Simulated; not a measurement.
# Y2Au2Ge2, PBE: a self-consistent calculation at fixed positions

Program: an electronic-structure code (development build), plane waves with its own PAW datasets. The cell is a known structure type with other elements put in, at an estimated volume. It was generated, and needn't be a real material.

## Input

Lengths are in Å, energies in eV and positions fractional. Keys for the starting density, mixing and convergence are left out.

```yaml
crystal:
  lattice:
    - [4.293018, 0.0, 0.0]
    - [-2.146509, 3.717867, 0.0]
    - [0.0, 0.0, 7.851451]
  atoms:
    - { symbol: "Y", position: [0.0, 0.0, 0.0096] }
    - { symbol: "Y", position: [0.0, 0.0, 0.5096] }
    - { symbol: Au, position: [0.3333, 0.6667, 0.25] }
    - { symbol: Au, position: [0.6666, 0.3333, 0.75] }
    - { symbol: Ge, position: [0.3333, 0.6667, 0.7773] }
    - { symbol: Ge, position: [0.6666, 0.3333, 0.2773] }
kpoints:
  mp_grid: { grid: [5, 5, 3], shift: [0.0, 0.0, 0.0] }
magnetization:
  spin_polarized: false
scf:
  occupations: { method: methfessel_paxton, width: 0.1077 }
  lower_state_search: "off"
hamiltonian:
  pseudopotentials: { kind: paw }
  xc: pbe
basis:
  ecutwfc: 420
```

## Result

- Free energy: -42590.7710 eV per cell, -7098.4618 eV per atom (its zero depends on the PAW datasets)
- Energy extrapolated to zero smearing: -42590.7707 eV per cell
- Valence electrons: 88
- k-points at the start of the run: 24
- Spin: not polarised

Electrons near each atom are the smooth valence density's integral over a sphere (radii in Å: Y 1.40, Au 1.40, Ge 1.40). The spheres may overlap, only waves up to 11 Å⁻¹ are summed, and the values aren't ionic charges.

| Atom | Electrons |
|---|---|
| Y 1 | 8.82 |
| Y 2 | 8.82 |
| Au 3 | 18.13 |
| Au 4 | 18.13 |
| Ge 5 | 13.25 |
| Ge 6 | 13.25 |

Long-wave Fourier components of the smooth valence density, as its integral over the cell times exp(-iG·r), in electrons:

| h k l | d, Å | Re | Im |
|---|---|---|---|
| 0 0 2 | 3.926 | -35.6 | 5.83 |
| 0 1 0 | 3.718 | -11.6 | 0.00 |
| 1 0 0 | 3.718 | -11.7 | -0.01 |
| 1 -1 0 | 3.718 | -11.7 | -0.01 |
| 0 1 1 | 3.360 | 4.60 | 3.10 |
| 0 1 -1 | 3.360 | -4.60 | 3.10 |
| 1 0 1 | 3.360 | -4.60 | -3.10 |
| 1 0 -1 | 3.360 | 4.60 | -3.10 |
| 1 -1 1 | 3.360 | 4.60 | 3.10 |
| 1 -1 -1 | 3.360 | -4.60 | 3.10 |
| 0 1 2 | 2.699 | 28.1 | -4.17 |
| 0 1 -2 | 2.699 | 28.1 | 4.17 |
| 1 0 2 | 2.699 | 28.1 | -4.17 |
| 1 0 -2 | 2.699 | 28.1 | 4.18 |

This state isn't known to be the ground state.
